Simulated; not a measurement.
# W4P4, a composed functional: a self-consistent calculation at fixed positions

Program: an electronic-structure code (development build), plane waves with its own PAW datasets. The cell matches entry 9008943 of the Crystallography Open Database, at 1.009 times its volume per atom.

## Input

Lengths are in Å, energies in eV and positions fractional. Keys for the starting density, mixing and convergence are left out.

```yaml
crystal:
  lattice:
    - [6.23704181, 0.0, 0.0]
    - [0.0, 5.73358547, 0.0]
    - [0.0, 0.0, 3.24739369]
  atoms:
    - { symbol: W, position: [0.175, 0.0, 0.25] }
    - { symbol: W, position: [0.825, 0.0, 0.75] }
    - { symbol: W, position: [0.675, 0.5, 0.75] }
    - { symbol: W, position: [0.325, 0.5, 0.25] }
    - { symbol: P, position: [0.62, 0.2, 0.25] }
    - { symbol: P, position: [0.38, 0.8, 0.75] }
    - { symbol: P, position: [0.12, 0.3, 0.75] }
    - { symbol: P, position: [0.88, 0.7, 0.25] }
kpoints:
  mp_grid: { grid: [3, 3, 6], shift: [0.5, 0.5, 0.0] }
magnetization:
  spin_polarized: false
scf:
  occupations: { method: fermi_dirac }
  lower_state_search: "off"
hamiltonian:
  pseudopotentials: { kind: paw }
  xc: { exchange: { rpbe: 0.31, rpw86: 0.69 }, correlation: pbe }
basis:
  ecutwfc: 420
```

## Result

- Free energy: -44819.7380 eV per cell, -5602.4673 eV per atom (its zero depends on the PAW datasets)
- Energy extrapolated to zero smearing: -44819.6519 eV per cell
- Valence electrons: 76
- k-points at the start of the run: 16
- Spin: not polarised

Electrons near each atom are the smooth valence density's integral over a sphere (radii in Å: W 1.40, P 1.39). The spheres may overlap, only waves up to 11 Å⁻¹ are summed, and the values aren't ionic charges.

| Atom | Electrons |
|---|---|
| W 1 | 12.94 |
| W 2 | 12.94 |
| W 3 | 12.94 |
| W 4 | 12.94 |
| P 5 | 5.36 |
| P 6 | 5.36 |
| P 7 | 5.36 |
| P 8 | 5.36 |

Long-wave Fourier components of the smooth valence density, as its integral over the cell times exp(-iG·r), in electrons:

| h k l | d, Å | Re | Im |
|---|---|---|---|
| 1 1 0 | 4.221 | 15.4 | 0.00 |
| 1 -1 0 | 4.221 | 15.4 | 0.00 |
| 2 0 0 | 3.119 | -17.5 | 0.00 |
| 1 0 1 | 2.880 | -20.4 | 0.00 |
| 1 0 -1 | 2.880 | 20.4 | 0.00 |
| 0 2 0 | 2.867 | 22.6 | 0.00 |
| 2 1 0 | 2.740 | -5.46 | 0.00 |
| 2 -1 0 | 2.740 | 5.46 | 0.00 |
| 1 2 0 | 2.605 | 1.99 | 0.00 |
| 1 -2 0 | 2.605 | -1.99 | 0.00 |
| 1 1 1 | 2.574 | 3.34 | 0.00 |
| 1 1 -1 | 2.574 | -3.34 | 0.00 |
| 1 -1 1 | 2.574 | -3.34 | 0.00 |
| 1 -1 -1 | 2.574 | 3.34 | 0.00 |

This state isn't known to be the ground state.
